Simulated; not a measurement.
# Ga2N2, a composed functional: a self-consistent calculation at fixed positions

Program: an electronic-structure code (development build), plane waves with its own PAW datasets. The cell is a slab in vacuum. It was generated, and needn't be a real material.

## Input

Lengths are in Å, energies in eV and positions fractional. Keys for the starting density, mixing and convergence are left out.

```yaml
crystal:
  lattice:
    - [3.131946, 0.0, 0.0]
    - [0.001588, 5.162361, 0.0]
    - [0.0, 0.0, 12.16569]
  atoms:
    - { symbol: Ga, position: [0.999388, 0.001268, 0.146525] }
    - { symbol: Ga, position: [0.519003, 0.504287, 0.072109] }
    - { symbol: "N", position: [0.994974, 0.367457, 0.150127] }
    - { symbol: "N", position: [0.49008, 0.879931, 0.074514] }
kpoints:
  mp_grid: { grid: [6, 4, 1], shift: [0.5, 0.5, 0.0] }
magnetization:
  spin_polarized: false
scf:
  occupations: { method: fermi_dirac, width: 0.0907 }
  lower_state_search: "off"
hamiltonian:
  pseudopotentials: { kind: paw }
  xc:
    exchange: { pbe: { weight: 1.0, kappa: 1.235, mu: 0.1749 } }
    correlation: pbesol
basis:
  ecutwfc: 420
```

## Result

- Free energy: -8305.9259 eV per cell, -2076.4815 eV per atom (its zero depends on the PAW datasets)
- Energy extrapolated to zero smearing: -8305.9257 eV per cell
- Valence electrons: 36
- k-points at the start of the run: 12
- Spin: not polarised

Electrons near each atom are the smooth valence density's integral over a sphere (radii in Å: Ga 1.40, N 1.02). The spheres may overlap, only waves up to 11 Å⁻¹ are summed, and the values aren't ionic charges.

| Atom | Electrons |
|---|---|
| Ga 1 | 12.76 |
| Ga 2 | 12.51 |
| N 3 | 4.82 |
| N 4 | 4.86 |

Long-wave Fourier components of the smooth valence density, as its integral over the cell times exp(-iG·r), in electrons:

| h k l | d, Å | Re | Im |
|---|---|---|---|
| 0 0 1 | 12.166 | 26.2 | -21.8 |
| 0 0 2 | 6.083 | 5.37 | -28.5 |
| 0 1 0 | 5.162 | 0.25 | -0.05 |
| 0 1 1 | 4.752 | -3.19 | -1.75 |
| 0 1 -1 | 4.752 | -0.66 | 3.79 |
| 0 0 3 | 4.055 | -10.7 | -19.4 |
| 0 1 2 | 3.936 | -6.64 | 1.30 |
| 0 1 -2 | 3.936 | -5.65 | 4.38 |
| 0 1 3 | 3.189 | -5.95 | 6.82 |
| 0 1 -3 | 3.189 | -9.61 | -0.69 |
| 1 0 0 | 3.132 | 0.05 | 1.02 |
| 0 0 4 | 3.041 | -13.9 | -5.46 |
| 1 0 1 | 3.033 | -3.16 | -3.63 |
| 1 0 -1 | 3.033 | -4.15 | 5.34 |

This state isn't known to be the ground state.
